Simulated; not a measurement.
# Sm2C2, PBE: a self-consistent calculation at fixed positions

Program: an electronic-structure code (development build), plane waves with its own PAW datasets. The cell is a known structure type with other elements put in, at an estimated volume. It was generated, and needn't be a real material.

## Input

Lengths are in Å, energies in eV and positions fractional. Keys for the starting density, mixing and convergence are left out.

```yaml
crystal:
  lattice:
    - [3.53736634, 3.53736634, 0.0]
    - [3.53736634, -3.53736634, 0.0]
    - [0.0, 0.0, 3.53736634]
  atoms:
    - { symbol: Sm, position: [0.0, 0.5, 0.5], spin: 5.0 }
    - { symbol: Sm, position: [0.5, 0.0, 0.5], spin: 5.0 }
    - { symbol: C, position: [0.0, 0.0, 0.0] }
    - { symbol: C, position: [0.5, 0.5, 0.0] }
kpoints:
  mp_grid: { grid: [4, 4, 5], shift: [0.5, 0.5, 0.5] }
magnetization:
  spin_polarized: true
scf:
  occupations: { method: fermi_dirac }
hamiltonian:
  pseudopotentials: { kind: paw }
  xc: pbe
basis:
  ecutwfc: 420
```

## Result

- Free energy: -16986.4509 eV per cell, -4246.6127 eV per atom (its zero depends on the PAW datasets)
- Energy extrapolated to zero smearing: -16986.1945 eV per cell
- Valence electrons: 40
- k-points at the start of the run: 9
- Spin: collinear
- Total spin moment of the cell: about 12.0 μB

Electrons near each atom are the smooth valence density's integral over a sphere (radii in Å: Sm 1.40, C 1.06). The spheres may overlap, only waves up to 11 Å⁻¹ are summed, and the values aren't ionic charges. The spin moments are the program's own, from other spheres that don't overlap.

| Atom | Electrons | Spin moment, μB |
|---|---|---|
| Sm 1 | 13.63 | 5.58 |
| Sm 2 | 13.63 | 5.58 |
| C 3 | 3.21 | 0.25 |
| C 4 | 3.21 | 0.25 |

Long-wave Fourier components of the smooth valence density, as its integral over the cell times exp(-iG·r), in electrons:

| h k l | d, Å | Re | Im |
|---|---|---|---|
| 1 -1 0 | 3.537 | -14.5 | 0.00 |
| 0 0 1 | 3.537 | -14.5 | 0.00 |
| 1 1 0 | 3.537 | -14.5 | 0.00 |
| 0 2 0 | 2.501 | 17.8 | 0.00 |
| 1 -1 1 | 2.501 | 17.9 | 0.00 |
| 1 -1 -1 | 2.501 | 17.9 | 0.00 |
| 1 1 1 | 2.501 | 17.9 | 0.00 |
| 1 1 -1 | 2.501 | 17.9 | 0.00 |
| 2 0 0 | 2.501 | 17.8 | 0.00 |
| 0 2 1 | 2.042 | -8.81 | 0.00 |
| 0 2 -1 | 2.042 | -8.81 | 0.00 |
| 2 0 1 | 2.042 | -8.81 | 0.00 |
| 2 0 -1 | 2.042 | -8.81 | 0.00 |
| 2 -2 0 | 1.769 | 9.54 | 0.00 |

This state isn't known to be the ground state. An open f shell has many self-consistent states, and a run often ends in a higher one.
